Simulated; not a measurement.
# TeCr, r2SCAN0: a self-consistent calculation at fixed positions

Program: an electronic-structure code (development build), plane waves with its own PAW datasets. The cell is a known structure type with other elements put in, at an estimated volume. It was generated, and needn't be a real material.

## Input

Lengths are in Å, energies in eV and positions fractional. Keys for the starting density, mixing and convergence are left out.

```yaml
crystal:
  lattice:
    - [0.0, 2.874179, 2.874179]
    - [2.874179, 0.0, 2.874179]
    - [2.874179, 2.874179, 0.0]
  atoms:
    - { symbol: Te, position: [0.25, 0.25, 0.25], spin: 0.0 }
    - { symbol: Cr, position: [0.0, 0.0, 0.0], spin: 3.0 }
kpoints:
  mp_grid: { grid: [3, 3, 3], shift: [0, 0, 0] }
magnetization:
  spin_polarized: true
scf:
  occupations: { method: fermi_dirac }
hamiltonian:
  pseudopotentials: { kind: paw }
  xc: r2scan0
basis:
  ecutwfc: 500
```

## Result

The hybrid ran on the mesh above. Its free energy and density were then corrected to a 5×5×5 mesh, by adding the change that an r2SCAN run showed between the two meshes.

- Free energy: -10375.9123 eV per cell, -5187.9561 eV per atom (its zero depends on the PAW datasets)
- Valence electrons: 30
- k-points at the start of the run: 4
- Spin: collinear
- Total spin moment of the cell: about 4.0 μB

Electrons near each atom are the smooth valence density's integral over a sphere (radii in Å: Te 1.40, Cr 1.40). The spheres may overlap, only waves up to 11 Å⁻¹ are summed, and the values aren't ionic charges. The spin moments are the program's own, from other spheres that don't overlap.

| Atom | Electrons | Spin moment, μB |
|---|---|---|
| Te 1 | 14.50 | -0.19 |
| Cr 2 | 13.52 | 3.63 |

Long-wave Fourier components of the smooth valence density, as the integral over the cell of the density times exp(-iG·r), in electrons:

| h k l | d, Å | Re | Im |
|---|---|---|---|
| 0 0 1 | 3.319 | 10.0 | -10.2 |
| 0 1 0 | 3.319 | 10.0 | -10.2 |
| 1 0 0 | 3.319 | 10.0 | -10.2 |
| 1 1 1 | 3.319 | 10.0 | 10.2 |
| 0 1 1 | 2.874 | 0.12 | 0.00 |
| 1 0 1 | 2.874 | 0.12 | 0.00 |
| 1 1 0 | 2.874 | 0.12 | 0.00 |
| 0 1 -1 | 2.032 | 12.9 | 0.00 |
| 1 0 -1 | 2.032 | 12.9 | 0.00 |
| 1 1 2 | 2.032 | 12.9 | 0.00 |
| 1 2 1 | 2.032 | 12.9 | 0.00 |
| 1 -1 0 | 2.032 | 12.9 | 0.00 |
| 2 1 1 | 2.032 | 12.9 | 0.00 |
| 0 1 2 | 1.733 | 5.64 | 4.80 |

This state isn't known to be the ground state. The atoms' spin moments are those before the correction to the finer mesh.
